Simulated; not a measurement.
# PbBSc3S4InP, a composed functional: a self-consistent calculation at fixed positions

Program: an electronic-structure code (development build), plane waves with its own PAW datasets. The cell is a stack of two films. It was generated, and needn't be a real material.

## Input

Lengths are in Å, energies in eV and positions fractional. Keys for the starting density, mixing and convergence are left out.

```yaml
crystal:
  lattice:
    - [6.120728, 0.050819, 0.182214]
    - [-0.042818, -5.27868, -0.007876]
    - [0.257918, 0.013231, 8.735534]
  atoms:
    - { symbol: Pb, position: [0.492658, 0.083362, 0.252711] }
    - { symbol: B, position: [0.015168, 0.701308, 0.267068] }
    - { symbol: Sc, position: [0.25303, 0.65103, 0.11439] }
    - { symbol: Sc, position: [0.804887, 0.647946, 0.076037] }
    - { symbol: Sc, position: [0.978299, 0.098969, 0.252678] }
    - { symbol: S, position: [0.590287, 0.867686, 0.511195] }
    - { symbol: S, position: [0.543275, 0.268945, 0.766274] }
    - { symbol: S, position: [0.992352, 0.38058, 0.498269] }
    - { symbol: S, position: [0.061925, 0.884667, 0.752241] }
    - { symbol: In, position: [0.292214, 0.568196, 0.621242] }
    - { symbol: P, position: [0.328091, 0.11035, 0.907368] }
kpoints:
  mp_grid: { grid: [3, 4, 2], shift: [0.0, 0.5, 0.0] }
magnetization:
  spin_polarized: false
scf:
  occupations: { method: fermi_dirac, width: 0.0179 }
  lower_state_search: "off"
hamiltonian:
  pseudopotentials: { kind: paw }
  xc: { exchange: rpbe, correlation: pbe }
basis:
  ecutwfc: 420
```

## Result

- Free energy: -28484.3172 eV per cell, -2589.4834 eV per atom (its zero depends on the PAW datasets)
- Energy extrapolated to zero smearing: -28484.3117 eV per cell
- Valence electrons: 92
- k-points at the start of the run: 12
- Spin: not polarised

Electrons near each atom are the smooth valence density's integral over a sphere (radii in Å: Pb 1.40, B 1.15, Sc 1.40, S 1.32, In 1.40, P 1.39). The spheres may overlap, only waves up to 11 Å⁻¹ are summed, and the values aren't ionic charges.

| Atom | Electrons |
|---|---|
| Pb 1 | 12.09 |
| B 2 | 2.90 |
| Sc 3 | 9.82 |
| Sc 4 | 9.53 |
| Sc 5 | 9.62 |
| S 6 | 5.18 |
| S 7 | 5.49 |
| S 8 | 5.25 |
| S 9 | 5.18 |
| In 10 | 11.52 |
| P 11 | 4.72 |

Long-wave Fourier components of the smooth valence density, as its integral over the cell times exp(-iG·r), in electrons:

| h k l | d, Å | Re | Im |
|---|---|---|---|
| 0 0 1 | 8.724 | 0.43 | -15.1 |
| 1 0 0 | 6.112 | -1.05 | -11.9 |
| 0 1 0 | 5.278 | 1.66 | 6.84 |
| 1 0 1 | 5.151 | 9.18 | -1.83 |
| 1 0 -1 | 4.872 | -5.42 | 7.19 |
| 0 1 -1 | 4.521 | 1.50 | 17.0 |
| 0 1 1 | 4.511 | -0.21 | -5.89 |
| 0 0 2 | 4.362 | -13.0 | -20.2 |
| 1 -1 0 | 4.027 | -8.73 | 1.86 |
| 1 1 0 | 3.963 | -1.17 | 11.9 |
| 1 -1 1 | 3.715 | 3.95 | -11.1 |
| 1 1 1 | 3.659 | -5.61 | 7.51 |
| 1 0 2 | 3.654 | -6.65 | 3.06 |
| 1 -1 -1 | 3.601 | 3.70 | -21.2 |

This state isn't known to be the ground state.
